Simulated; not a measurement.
# Se4Sb2Tl2, r2SCAN: a self-consistent calculation at fixed positions

Program: an electronic-structure code (development build), plane waves with its own PAW datasets. The cell is a slab in vacuum. It was generated, and needn't be a real material.

## Input

Lengths are in Å, energies in eV and positions fractional. Keys for the starting density, mixing and convergence are left out.

```yaml
crystal:
  lattice:
    - [5.903875, 0.0, 0.0]
    - [-0.678058, 12.424342, 0.0]
    - [0.0, 0.0, 19.0269439]
  atoms:
    - { symbol: Se, position: [0.109465, 0.271691, 0.55326509] }
    - { symbol: Se, position: [0.467217, 0.79246, 0.46118436] }
    - { symbol: Se, position: [0.141313, 0.714189, 0.54497266] }
    - { symbol: Se, position: [0.435138, 0.237139, 0.44673491] }
    - { symbol: Sb, position: [0.879009, 0.000474, 0.46851863] }
    - { symbol: Sb, position: [0.651714, 0.524538, 0.53586148] }
    - { symbol: Tl, position: [0.32483, 0.999698, 0.46423488] }
    - { symbol: Tl, position: [0.151283, 0.509851, 0.53752966] }
kpoints:
  mp_grid: { grid: [3, 2, 1], shift: [0.5, 0.0, 0.0] }
magnetization:
  spin_polarized: false
scf:
  occupations: { method: methfessel_paxton, width: 0.1789 }
  lower_state_search: "off"
hamiltonian:
  pseudopotentials: { kind: paw }
  xc: r2scan
efield:
  axis: 3
  dipole_correction: true
basis:
  ecutwfc: 500
```

## Result

- Free energy: -57820.9279 eV per cell, -7227.6160 eV per atom (its zero depends on the PAW datasets)
- Energy extrapolated to zero smearing: -57820.9234 eV per cell
- Valence electrons: 120
- k-points at the start of the run: 4
- Spin: not polarised

Electrons near each atom are the smooth valence density's integral over a sphere (radii in Å: Se 1.40, Sb 1.40, Tl 1.40). The spheres may overlap, only waves up to 11 Å⁻¹ are summed, and the values aren't ionic charges.

| Atom | Electrons |
|---|---|
| Se 1 | 14.61 |
| Se 2 | 14.73 |
| Se 3 | 14.81 |
| Se 4 | 14.61 |
| Sb 5 | 12.91 |
| Sb 6 | 12.86 |
| Tl 7 | 11.27 |
| Tl 8 | 11.28 |

Long-wave Fourier components of the smooth valence density, as its integral over the cell times exp(-iG·r), in electrons:

| h k l | d, Å | Re | Im |
|---|---|---|---|
| 0 0 1 | 19.027 | -114 | 1.13 |
| 0 1 0 | 12.424 | -0.03 | 2.17 |
| 0 1 1 | 10.403 | -1.43 | -17.1 |
| 0 1 -1 | 10.403 | 1.17 | 11.7 |
| 0 0 2 | 9.514 | 97.5 | -1.97 |
| 0 1 2 | 7.553 | 2.93 | 30.9 |
| 0 1 -2 | 7.553 | -1.75 | -22.6 |
| 0 0 3 | 6.342 | -73.7 | 2.33 |
| 0 2 0 | 6.212 | -6.92 | -2.67 |
| 0 2 1 | 5.905 | 8.40 | 2.33 |
| 0 2 -1 | 5.905 | 3.08 | 2.74 |
| 1 0 0 | 5.895 | -3.81 | -27.8 |
| 0 1 3 | 5.649 | -4.14 | -41.6 |
| 0 1 -3 | 5.649 | 1.72 | 29.4 |

This state isn't known to be the ground state.
